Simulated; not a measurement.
# Au3Y3In3, a composed functional: a self-consistent calculation at fixed positions

Program: an electronic-structure code (development build), plane waves with its own PAW datasets. The cell is a slab in vacuum. It was generated, and needn't be a real material.

## Input

Lengths are in Å, energies in eV and positions fractional. Keys for the starting density, mixing and convergence are left out.

```yaml
crystal:
  lattice:
    - [7.13152, 0.0, 0.0]
    - [3.04177, 6.697835, 0.0]
    - [0.0, 0.0, 19.13546385]
  atoms:
    - { symbol: Au, position: [0.324915, 0.32979, 0.45785284] }
    - { symbol: Au, position: [0.649804, 0.663676, 0.44512469] }
    - { symbol: "Y", position: [0.585566, 0.389867, 0.55410058] }
    - { symbol: "Y", position: [0.413116, 0.005058, 0.54957691] }
    - { symbol: "Y", position: [0.004967, 0.587394, 0.55482771] }
    - { symbol: Au, position: [0.992018, 0.990177, 0.55579859] }
    - { symbol: In, position: [0.229273, 0.755872, 0.44420141] }
    - { symbol: In, position: [0.754992, 0.989466, 0.44992575] }
    - { symbol: In, position: [0.988801, 0.230679, 0.44725111] }
kpoints:
  mp_grid: { grid: [3, 3, 1], shift: [0.0, 0.0, 0.0] }
magnetization:
  spin_polarized: false
scf:
  occupations: { method: fermi_dirac }
  lower_state_search: "off"
hamiltonian:
  pseudopotentials: { kind: paw }
  xc: { exchange: r2scan, correlation: pbe }
efield:
  axis: 3
  dipole_correction: true
basis:
  ecutwfc: 500
```

## Result

- Free energy: -67895.3026 eV per cell, -7543.9225 eV per atom (its zero depends on the PAW datasets)
- Energy extrapolated to zero smearing: -67895.1183 eV per cell
- Valence electrons: 129
- k-points at the start of the run: 5
- Spin: not polarised

Electrons near each atom are the smooth valence density's integral over a sphere (radii in Å: Au 1.40, Y 1.40, In 1.40). The spheres may overlap, only waves up to 11 Å⁻¹ are summed, and the values aren't ionic charges.

| Atom | Electrons |
|---|---|
| Au 1 | 17.95 |
| Au 2 | 17.84 |
| Y 3 | 8.77 |
| Y 4 | 8.78 |
| Y 5 | 8.74 |
| Au 6 | 17.97 |
| In 7 | 11.44 |
| In 8 | 11.53 |
| In 9 | 11.47 |

Long-wave Fourier components of the smooth valence density, as its integral over the cell times exp(-iG·r), in electrons:

| h k l | d, Å | Re | Im |
|---|---|---|---|
| 0 0 1 | 19.136 | -120 | -6.89 |
| 0 0 2 | 9.568 | 95.8 | 13.1 |
| 0 1 0 | 6.698 | 7.60 | 0.14 |
| 1 0 0 | 6.493 | 5.95 | -0.05 |
| 0 0 3 | 6.378 | -62.2 | -17.9 |
| 0 1 1 | 6.322 | -5.49 | 5.08 |
| 0 1 -1 | 6.322 | -8.58 | -4.52 |
| 1 0 1 | 6.149 | -4.99 | 5.42 |
| 1 0 -1 | 6.149 | -5.61 | -4.82 |
| 1 1 0 | 6.087 | 7.22 | 3.38 |
| 1 1 1 | 5.800 | -9.13 | 0.72 |
| 1 1 -1 | 5.800 | -3.64 | -7.65 |
| 0 1 2 | 5.487 | 2.89 | -10.3 |
| 0 1 -2 | 5.487 | 8.01 | 7.44 |

This state isn't known to be the ground state.
